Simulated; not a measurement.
# Sr3Hf, PBE: a self-consistent calculation at fixed positions

Program: an electronic-structure code (development build), plane waves with its own PAW datasets. The cell is a known structure type with other elements put in, at an estimated volume. It was generated, and needn't be a real material.

## Input

Lengths are in Å, energies in eV and positions fractional. Keys for the starting density, mixing and convergence are left out.

```yaml
crystal:
  lattice:
    - [4.95682, 0.0, 0.0]
    - [0.0, 4.95682, 0.0]
    - [0.0, 0.0, 4.95682]
  atoms:
    - { symbol: Sr, position: [0.0, 0.5, 0.5] }
    - { symbol: Sr, position: [0.5, 0.0, 0.5] }
    - { symbol: Sr, position: [0.5, 0.5, 0.0] }
    - { symbol: Hf, position: [0.0, 0.0, 0.0] }
kpoints:
  mp_grid: { grid: [4, 4, 4], shift: [0.0, 0.0, 0.0] }
magnetization:
  spin_polarized: false
scf:
  occupations: { method: fermi_dirac, width: 0.0125 }
  lower_state_search: "off"
hamiltonian:
  pseudopotentials: { kind: paw }
  xc: pbe
basis:
  ecutwfc: 420
```

## Result

- Free energy: -26350.4167 eV per cell, -6587.6042 eV per atom (its zero depends on the PAW datasets)
- Energy extrapolated to zero smearing: -26350.4123 eV per cell
- Valence electrons: 56
- k-points at the start of the run: 10
- Spin: not polarised

Electrons near each atom are the smooth valence density's integral over a sphere (radii in Å: Sr 1.40, Hf 1.40). The spheres may overlap, only waves up to 11 Å⁻¹ are summed, and the values aren't ionic charges.

| Atom | Electrons |
|---|---|
| Sr 1 | 8.21 |
| Sr 2 | 8.21 |
| Sr 3 | 8.21 |
| Hf 4 | 23.86 |

Long-wave Fourier components of the smooth valence density, as its integral over the cell times exp(-iG·r), in electrons:

| h k l | d, Å | Re | Im |
|---|---|---|---|
| 0 0 1 | 4.957 | 14.8 | 0.00 |
| 0 1 0 | 4.957 | 14.8 | 0.00 |
| 1 0 0 | 4.957 | 14.8 | 0.00 |
| 0 1 1 | 3.505 | 13.5 | 0.00 |
| 0 1 -1 | 3.505 | 13.5 | 0.00 |
| 1 0 1 | 3.505 | 13.5 | 0.00 |
| 1 0 -1 | 3.505 | 13.5 | 0.00 |
| 1 1 0 | 3.505 | 13.5 | 0.00 |
| 1 -1 0 | 3.505 | 13.5 | 0.00 |
| 1 1 1 | 2.862 | 29.7 | 0.00 |
| 1 1 -1 | 2.862 | 29.7 | 0.00 |
| 1 -1 1 | 2.862 | 29.7 | 0.00 |
| 1 -1 -1 | 2.862 | 29.7 | 0.00 |
| 0 0 2 | 2.478 | 25.7 | 0.00 |

This state isn't known to be the ground state.
